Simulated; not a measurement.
# Al3Ce3Au3, PBE +U: a self-consistent calculation at fixed positions

Program: an electronic-structure code (development build), plane waves with its own PAW datasets. The cell is a known structure type with other elements put in, at an estimated volume. It was generated, and needn't be a real material.

## Input

Lengths are in Å, energies in eV and positions fractional. Keys for the starting density, mixing and convergence are left out.

```yaml
crystal:
  lattice:
    - [3.74959927, 6.49449626, 0.0]
    - [-3.74959927, 6.49449626, 0.0]
    - [0.0, 0.0, 4.39670944]
  atoms:
    - { symbol: Al, position: [0.2288, 0.7712, 0.5] }
    - { symbol: Al, position: [0.7712, 0.0, 0.5] }
    - { symbol: Al, position: [0.0, 0.2288, 0.5] }
    - { symbol: Ce, position: [0.5792, 0.4208, 0.0] }
    - { symbol: Ce, position: [0.4208, 0.0, 0.0] }
    - { symbol: Ce, position: [0.0, 0.5792, 0.0] }
    - { symbol: Au, position: [0.33333, 0.33334, 0.5] }
    - { symbol: Au, position: [0.66667, 0.66666, 0.5] }
    - { symbol: Au, position: [0.0, 0.0, 0.0] }
kpoints:
  mp_grid: { grid: [3, 3, 4], shift: [0.0, 0.0, 0.5] }
magnetization:
  spin_polarized: true
scf:
  occupations: { method: cold, width: 0.0316 }
hamiltonian:
  pseudopotentials: { kind: paw }
  xc: pbe
  hubbard:
    projectors: all-electron-ortho-atomic
    sites: [{ species: Ce, l: f, u_eff: 4.73 }]
basis:
  ecutwfc: 420
```

## Result

- Free energy: -60791.5438 eV per cell, -6754.6160 eV per atom (its zero depends on the PAW datasets)
- Energy extrapolated to zero smearing: -60791.5441 eV per cell
- Valence electrons: 102
- k-points at the start of the run: 6
- Spin: collinear
- Total spin moment of the cell: about 3.1 μB

Electrons near each atom are the smooth valence density's integral over a sphere (radii in Å: Al 1.40, Ce 1.40, Au 1.40). The spheres may overlap, only waves up to 11 Å⁻¹ are summed, and the values aren't ionic charges. The spin moments are the program's own, from other spheres that don't overlap.

| Atom | Electrons | Spin moment, μB |
|---|---|---|
| Al 1 | 1.94 | -0.01 |
| Al 2 | 1.94 | -0.01 |
| Al 3 | 1.94 | -0.01 |
| Ce 4 | 9.29 | 1.00 |
| Ce 5 | 9.29 | 1.00 |
| Ce 6 | 9.29 | 1.00 |
| Au 7 | 17.90 | 0.00 |
| Au 8 | 17.90 | 0.00 |
| Au 9 | 17.93 | -0.01 |

Long-wave Fourier components of the smooth valence density, as the integral over the cell of the density times exp(-iG·r), in electrons:

| h k l | d, Å | Re | Im |
|---|---|---|---|
| 0 1 0 | 6.495 | -4.48 | 0.00 |
| 1 0 0 | 6.495 | -4.48 | 0.00 |
| 1 1 0 | 6.495 | -4.48 | 0.00 |
| 0 0 1 | 4.397 | 2.74 | 0.00 |
| 1 2 0 | 3.750 | 33.1 | -9.48 |
| 1 -1 0 | 3.750 | 33.1 | -9.48 |
| 2 1 0 | 3.750 | 33.1 | 9.48 |
| 0 1 1 | 3.641 | 21.4 | 0.00 |
| 0 1 -1 | 3.641 | 21.4 | 0.00 |
| 1 0 1 | 3.641 | 21.4 | 0.00 |
| 1 0 -1 | 3.641 | 21.4 | 0.00 |
| 1 1 1 | 3.641 | 21.4 | 0.00 |
| 1 1 -1 | 3.641 | 21.4 | 0.00 |
| 0 2 0 | 3.247 | 10.1 | 0.00 |

This state isn't known to be the ground state. An open f shell has many self-consistent states, and a run often ends in a higher one.
